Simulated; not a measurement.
# Ru2O4, PBE +U: a self-consistent calculation at fixed positions

Program: an electronic-structure code (development build), plane waves with its own PAW datasets. The cell is a known structure type with other elements put in, at an estimated volume. It was generated, and needn't be a real material.

## Input

Lengths are in Å, energies in eV and positions fractional. Keys for the starting density, mixing and convergence are left out.

```yaml
crystal:
  lattice:
    - [4.53985331, 0.0, 0.0]
    - [0.0, 4.53985331, 0.0]
    - [0.0, 0.0, 2.98428018]
  atoms:
    - { symbol: Ru, position: [0.0, 0.0, 0.0], spin: -1.0 }
    - { symbol: Ru, position: [0.5, 0.5, 0.5], spin: 2.92 }
    - { symbol: O, position: [0.304, 0.304, 0.0] }
    - { symbol: O, position: [0.696, 0.696, 0.0] }
    - { symbol: O, position: [0.804, 0.196, 0.5] }
    - { symbol: O, position: [0.196, 0.804, 0.5] }
kpoints:
  mp_grid: { grid: [4, 4, 6], shift: [0.5, 0.5, 0.5] }
magnetization:
  spin_polarized: true
scf:
  occupations: { method: fermi_dirac }
hamiltonian:
  pseudopotentials: { kind: paw }
  xc: pbe
  hubbard:
    projectors: all-electron-ortho-atomic
    sites: [{ species: Ru, l: d, u_eff: 1.78 }]
basis:
  ecutwfc: 420
```

## Result

- Free energy: -14019.8691 eV per cell, -2336.6448 eV per atom (its zero depends on the PAW datasets)
- Valence electrons: 56
- Spin: collinear
- Total spin moment of the cell: about 0.0 μB

Electrons near each atom are the smooth valence density's integral over a sphere (radii in Å: Ru 1.40, O 0.95). The spheres may overlap, only waves up to 11 Å⁻¹ are summed, and the values aren't ionic charges. The spin moments are the program's own, from other spheres that don't overlap.

| Atom | Electrons | Spin moment, μB |
|---|---|---|
| Ru 1 | 16.01 | -0.59 |
| Ru 2 | 16.01 | 0.59 |
| O 3 | 5.77 | 0.02 |
| O 4 | 5.77 | 0.02 |
| O 5 | 5.77 | -0.02 |
| O 6 | 5.77 | -0.02 |

Long-wave Fourier components of the smooth valence density, as its integral over the cell times exp(-iG·r), in electrons:

| h k l | d, Å | Re | Im |
|---|---|---|---|
| 1 1 0 | 3.210 | 22.1 | 0.00 |
| 1 -1 0 | 3.210 | 22.1 | 0.00 |
| 0 1 1 | 2.494 | 10.6 | 0.00 |
| 0 1 -1 | 2.494 | 10.6 | 0.00 |
| 1 0 1 | 2.494 | 10.6 | 0.00 |
| 1 0 -1 | 2.494 | 10.6 | 0.00 |
| 0 2 0 | 2.270 | 3.19 | 0.00 |
| 2 0 0 | 2.270 | 3.19 | 0.00 |
| 1 1 1 | 2.186 | -11.8 | 0.00 |
| 1 1 -1 | 2.186 | -11.8 | 0.00 |
| 1 -1 1 | 2.186 | 11.8 | 0.00 |
| 1 -1 -1 | 2.186 | 11.8 | 0.00 |
| 1 2 0 | 2.030 | 7.37 | 0.00 |
| 1 -2 0 | 2.030 | -7.37 | 0.00 |

This state isn't known to be the ground state.
